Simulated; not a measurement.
# SiRh3O, r2SCAN: a self-consistent calculation at fixed positions

Program: an electronic-structure code (development build), plane waves with its own PAW datasets. The cell is a known structure type with other elements put in, at an estimated volume. It was generated, and needn't be a real material.

## Input

Lengths are in Å, energies in eV and positions fractional. Keys for the starting density, mixing and convergence are left out.

```yaml
crystal:
  lattice:
    - [4.021869, 0.0, 0.0]
    - [0.0, 4.021869, 0.0]
    - [0.0, 0.0, 4.021869]
  atoms:
    - { symbol: Si, position: [0.5, 0.5, 0.5] }
    - { symbol: Rh, position: [0.0, 0.5, 0.5] }
    - { symbol: Rh, position: [0.5, 0.0, 0.5] }
    - { symbol: Rh, position: [0.5, 0.5, 0.0] }
    - { symbol: O, position: [0.0, 0.0, 0.0] }
kpoints:
  mp_grid: { grid: [5, 5, 5], shift: [0.5, 0.5, 0.5] }
magnetization:
  spin_polarized: false
scf:
  occupations: { method: gaussian, width: 0.034 }
  lower_state_search: "off"
hamiltonian:
  pseudopotentials: { kind: paw }
  xc: r2scan
basis:
  ecutwfc: 500
```

## Result

- Free energy: -20442.8680 eV per cell, -4088.5736 eV per atom (its zero depends on the PAW datasets)
- Energy extrapolated to zero smearing: -20442.8615 eV per cell
- Valence electrons: 61
- k-points at the start of the run: 10
- Spin: not polarised

Electrons near each atom are the smooth valence density's integral over a sphere (radii in Å: Si 1.40, Rh 1.40, O 0.95). The spheres may overlap, only waves up to 11 Å⁻¹ are summed, and the values aren't ionic charges.

| Atom | Electrons |
|---|---|
| Si 1 | 7.83 |
| Rh 2 | 16.76 |
| Rh 3 | 16.76 |
| Rh 4 | 16.76 |
| O 5 | 5.28 |

Long-wave Fourier components of the smooth valence density, as its integral over the cell times exp(-iG·r), in electrons:

| h k l | d, Å | Re | Im |
|---|---|---|---|
| 0 0 1 | 4.022 | -9.90 | 0.00 |
| 0 1 0 | 4.022 | -9.90 | 0.00 |
| 1 0 0 | 4.022 | -9.90 | 0.00 |
| 0 1 1 | 2.844 | -4.97 | 0.00 |
| 0 1 -1 | 2.844 | -4.97 | 0.00 |
| 1 0 1 | 2.844 | -4.97 | 0.00 |
| 1 0 -1 | 2.844 | -4.97 | 0.00 |
| 1 1 0 | 2.844 | -4.97 | 0.00 |
| 1 -1 0 | 2.844 | -4.97 | 0.00 |
| 1 1 1 | 2.322 | 27.9 | 0.00 |
| 1 1 -1 | 2.322 | 27.9 | 0.00 |
| 1 -1 1 | 2.322 | 27.9 | 0.00 |
| 1 -1 -1 | 2.322 | 27.9 | 0.00 |
| 0 0 2 | 2.011 | 23.3 | 0.00 |

This state isn't known to be the ground state.
